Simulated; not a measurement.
# Fe2Se8Sc4, PBE: a self-consistent calculation at fixed positions

Program: an electronic-structure code (development build), plane waves with its own PAW datasets. The cell is a known structure type with other elements put in, at an estimated volume. It was generated, and needn't be a real material.

## Input

Lengths are in Å, energies in eV and positions fractional. Keys for the starting density, mixing and convergence are left out.

```yaml
crystal:
  lattice:
    - [0.0, 5.576599, 5.576599]
    - [5.576599, 0.0, 5.576599]
    - [5.576599, 5.576599, 0.0]
  atoms:
    - { symbol: Fe, position: [0.125, 0.125, 0.125] }
    - { symbol: Fe, position: [0.875, 0.875, 0.875] }
    - { symbol: Se, position: [0.2554, 0.2554, 0.2554] }
    - { symbol: Se, position: [0.2662, 0.7446, 0.7446] }
    - { symbol: Se, position: [0.2554, 0.2554, 0.7338] }
    - { symbol: Se, position: [0.7446, 0.2662, 0.7446] }
    - { symbol: Se, position: [0.7338, 0.2554, 0.2554] }
    - { symbol: Se, position: [0.7446, 0.7446, 0.7446] }
    - { symbol: Se, position: [0.2554, 0.7338, 0.2554] }
    - { symbol: Se, position: [0.7446, 0.7446, 0.2662] }
    - { symbol: Sc, position: [0.5, 0.5, 0.5] }
    - { symbol: Sc, position: [0.0, 0.5, 0.5] }
    - { symbol: Sc, position: [0.5, 0.5, 0.0] }
    - { symbol: Sc, position: [0.5, 0.0, 0.5] }
kpoints:
  mp_grid: { grid: [3, 3, 3], shift: [0.0, 0.0, 0.0] }
magnetization:
  spin_polarized: false
scf:
  occupations: { method: fermi_dirac }
  lower_state_search: "off"
hamiltonian:
  pseudopotentials: { kind: paw }
  xc: pbe
total_charge: 1
basis:
  ecutwfc: 420
```

## Result

- Free energy: -61278.1613 eV per cell, -4377.0115 eV per atom (its zero depends on the PAW datasets)
- Energy extrapolated to zero smearing: -61277.8077 eV per cell
- Valence electrons: 203
- k-points at the start of the run: 4
- Spin: not polarised

Electrons near each atom are the smooth valence density's integral over a sphere (radii in Å: Fe 1.40, Se 1.40, Sc 1.40). The spheres may overlap, only waves up to 11 Å⁻¹ are summed, and the values aren't ionic charges.

| Atom | Electrons |
|---|---|
| Fe 1 | 15.20 |
| Fe 2 | 15.20 |
| Se 3 | 15.02 |
| Se 4 | 15.02 |
| Se 5 | 15.02 |
| Se 6 | 15.02 |
| Se 7 | 15.02 |
| Se 8 | 15.02 |
| Se 9 | 15.02 |
| Se 10 | 15.02 |
| Sc 11 | 9.44 |
| Sc 12 | 9.44 |
| Sc 13 | 9.44 |
| Sc 14 | 9.44 |

Long-wave Fourier components of the smooth valence density, as its integral over the cell times exp(-iG·r), in electrons:

| h k l | d, Å | Re | Im |
|---|---|---|---|
| 1 1 1 | 6.439 | 3.97 | 0.00 |
| 0 0 1 | 6.439 | -3.97 | 0.00 |
| 0 1 0 | 6.439 | -3.97 | 0.00 |
| 1 0 0 | 6.439 | -3.97 | 0.00 |
| 1 1 2 | 3.943 | -26.1 | 0.00 |
| 1 2 1 | 3.943 | -26.1 | 0.00 |
| 1 -1 0 | 3.943 | 26.1 | 0.00 |
| 2 1 1 | 3.943 | -26.1 | 0.00 |
| 0 1 -1 | 3.943 | 26.1 | 0.00 |
| 1 0 -1 | 3.943 | 26.1 | 0.00 |
| 1 2 0 | 3.363 | -29.1 | 0.00 |
| 1 2 2 | 3.363 | -29.1 | 0.00 |
| 1 -1 1 | 3.363 | 29.1 | 0.00 |
| 1 -1 -1 | 3.363 | 29.1 | 0.00 |

This state isn't known to be the ground state.
